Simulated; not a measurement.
# Sn4Ca2Sb8, r2SCAN: a self-consistent calculation at fixed positions

Program: an electronic-structure code (development build), plane waves with its own PAW datasets. The cell is a known structure type with other elements put in, at an estimated volume. It was generated, and needn't be a real material.

## Input

Lengths are in Å, energies in eV and positions fractional. Keys for the starting density, mixing and convergence are left out.

```yaml
crystal:
  lattice:
    - [3.972187, 0.0, 0.0]
    - [1.986093, -6.582686, 0.0]
    - [0.0, 0.0, -12.516779]
  atoms:
    - { symbol: Sn, position: [0.3652, 0.2696, 0.9275] }
    - { symbol: Sn, position: [0.6348, 0.7304, 0.4275] }
    - { symbol: Sn, position: [0.6348, 0.7304, 0.0725] }
    - { symbol: Sn, position: [0.3652, 0.2696, 0.5725] }
    - { symbol: Ca, position: [0.1076, 0.7848, 0.75] }
    - { symbol: Ca, position: [0.8924, 0.2152, 0.25] }
    - { symbol: Sb, position: [0.287, 0.426, 0.372] }
    - { symbol: Sb, position: [0.713, 0.574, 0.872] }
    - { symbol: Sb, position: [0.713, 0.574, 0.628] }
    - { symbol: Sb, position: [0.287, 0.426, 0.128] }
    - { symbol: Sb, position: [0.0, 0.0, 0.0] }
    - { symbol: Sb, position: [0.0, 0.0, 0.5] }
    - { symbol: Sb, position: [0.461, 0.078, 0.75] }
    - { symbol: Sb, position: [0.539, 0.922, 0.25] }
kpoints:
  mp_grid: { grid: [5, 3, 2], shift: [0.0, 0.5, 0.5] }
magnetization:
  spin_polarized: false
scf:
  occupations: { method: fermi_dirac }
  lower_state_search: "off"
hamiltonian:
  pseudopotentials: { kind: paw }
  xc: r2scan
basis:
  ecutwfc: 500
```

## Result

- Free energy: -79785.1414 eV per cell, -5698.9387 eV per atom (its zero depends on the PAW datasets)
- Energy extrapolated to zero smearing: -79785.0203 eV per cell
- Valence electrons: 196
- k-points at the start of the run: 8
- Spin: not polarised

Electrons near each atom are the smooth valence density's integral over a sphere (radii in Å: Sn 1.40, Ca 1.40, Sb 1.40). The spheres may overlap, only waves up to 11 Å⁻¹ are summed, and the values aren't ionic charges.

| Atom | Electrons |
|---|---|
| Sn 1 | 12.51 |
| Sn 2 | 12.51 |
| Sn 3 | 12.51 |
| Sn 4 | 12.51 |
| Ca 5 | 8.84 |
| Ca 6 | 8.84 |
| Sb 7 | 13.33 |
| Sb 8 | 13.33 |
| Sb 9 | 13.33 |
| Sb 10 | 13.33 |
| Sb 11 | 13.29 |
| Sb 12 | 13.29 |
| Sb 13 | 13.45 |
| Sb 14 | 13.45 |

Long-wave Fourier components of the smooth valence density, as its integral over the cell times exp(-iG·r), in electrons:

| h k l | d, Å | Re | Im |
|---|---|---|---|
| 0 1 0 | 6.583 | 0.28 | 0.00 |
| 0 0 2 | 6.258 | 10.5 | 0.00 |
| 0 1 1 | 5.826 | -0.06 | 0.00 |
| 0 1 -1 | 5.826 | 0.06 | 0.00 |
| 0 1 2 | 4.536 | -2.29 | 0.00 |
| 0 1 -2 | 4.536 | -2.29 | 0.00 |
| 1 0 0 | 3.803 | -24.2 | 0.00 |
| 1 1 0 | 3.803 | -24.2 | 0.00 |
| 1 0 1 | 3.639 | -3.19 | 0.00 |
| 1 0 -1 | 3.639 | 3.19 | 0.00 |
| 1 1 1 | 3.639 | 3.19 | 0.00 |
| 1 1 -1 | 3.639 | -3.19 | 0.00 |
| 0 1 3 | 3.524 | 26.8 | 0.00 |
| 0 1 -3 | 3.524 | -26.8 | 0.00 |

This state isn't known to be the ground state.
